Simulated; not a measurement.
# Sm2H2O8, PBEsol: a self-consistent calculation at fixed positions

Program: an electronic-structure code (development build), plane waves with its own PAW datasets. The cell is a known structure type with other elements put in, then strained and with its atoms displaced. It was generated, and needn't be a real material.

## Input

Lengths are in Å, energies in eV and positions fractional. Keys for the starting density, mixing and convergence are left out.

```yaml
crystal:
  lattice:
    - [-0.23662, 0.054124, 4.971766]
    - [4.98007, -0.028827, 0.156136]
    - [2.34201, 5.556953, 2.620786]
  atoms:
    - { symbol: Sm, position: [0.892594, 0.144606, 0.217602] }
    - { symbol: Sm, position: [0.131697, 0.887033, 0.730011] }
    - { symbol: H, position: [0.340778, 0.586497, 0.300411] }
    - { symbol: H, position: [0.670052, 0.348618, 0.716729] }
    - { symbol: O, position: [0.473168, 0.354608, 0.38876] }
    - { symbol: O, position: [0.052491, 0.817975, 0.433419] }
    - { symbol: O, position: [0.476941, 0.730718, 0.568945] }
    - { symbol: O, position: [0.860566, 0.246912, 0.611174] }
    - { symbol: O, position: [0.842481, 0.45397, 0.91363] }
    - { symbol: O, position: [0.351322, 0.150682, 0.885503] }
    - { symbol: O, position: [0.229783, 0.546697, 0.079509] }
    - { symbol: O, position: [0.755735, 0.915481, 0.061339] }
kpoints:
  mp_grid: { grid: [4, 4, 3], shift: [0.5, 0.5, 0.0] }
magnetization:
  spin_polarized: false
scf:
  occupations: { method: fermi_dirac }
  lower_state_search: "off"
hamiltonian:
  pseudopotentials: { kind: paw }
  xc: pbesol
basis:
  ecutwfc: 420
```

## Result

- Free energy: -20790.2510 eV per cell, -1732.5209 eV per atom (its zero depends on the PAW datasets)
- Energy extrapolated to zero smearing: -20789.8342 eV per cell
- Valence electrons: 82
- k-points at the start of the run: 24
- Spin: not polarised

Electrons near each atom are the smooth valence density's integral over a sphere (radii in Å: Sm 1.40, H 0.66, O 0.95). The spheres may overlap, only waves up to 11 Å⁻¹ are summed, and the values aren't ionic charges.

| Atom | Electrons |
|---|---|
| Sm 1 | 14.02 |
| Sm 2 | 14.01 |
| H 3 | 0.43 |
| H 4 | 0.64 |
| O 5 | 5.38 |
| O 6 | 5.44 |
| O 7 | 5.44 |
| O 8 | 5.46 |
| O 9 | 5.44 |
| O 10 | 5.33 |
| O 11 | 5.34 |
| O 12 | 5.45 |

Long-wave Fourier components of the smooth valence density, as its integral over the cell times exp(-iG·r), in electrons:

| h k l | d, Å | Re | Im |
|---|---|---|---|
| 0 0 1 | 5.543 | 0.94 | 2.02 |
| 1 0 1 | 4.576 | 14.5 | 2.59 |
| 0 1 0 | 4.562 | 10.9 | -2.80 |
| 0 1 1 | 4.526 | -10.5 | -2.37 |
| 1 0 0 | 4.504 | 14.8 | -0.38 |
| 1 -1 0 | 3.549 | -1.37 | 0.71 |
| 1 1 1 | 3.493 | -1.10 | 1.00 |
| 1 -1 1 | 3.020 | 16.4 | -0.91 |
| 1 0 2 | 2.997 | -5.21 | -3.51 |
| 0 1 -1 | 2.983 | 6.09 | -6.50 |
| 1 1 2 | 2.965 | -18.3 | -4.49 |
| 1 -1 -1 | 2.959 | -19.0 | 9.29 |
| 0 1 2 | 2.953 | -6.10 | 1.20 |
| 1 1 0 | 2.945 | 20.0 | 1.25 |

This state isn't known to be the ground state.
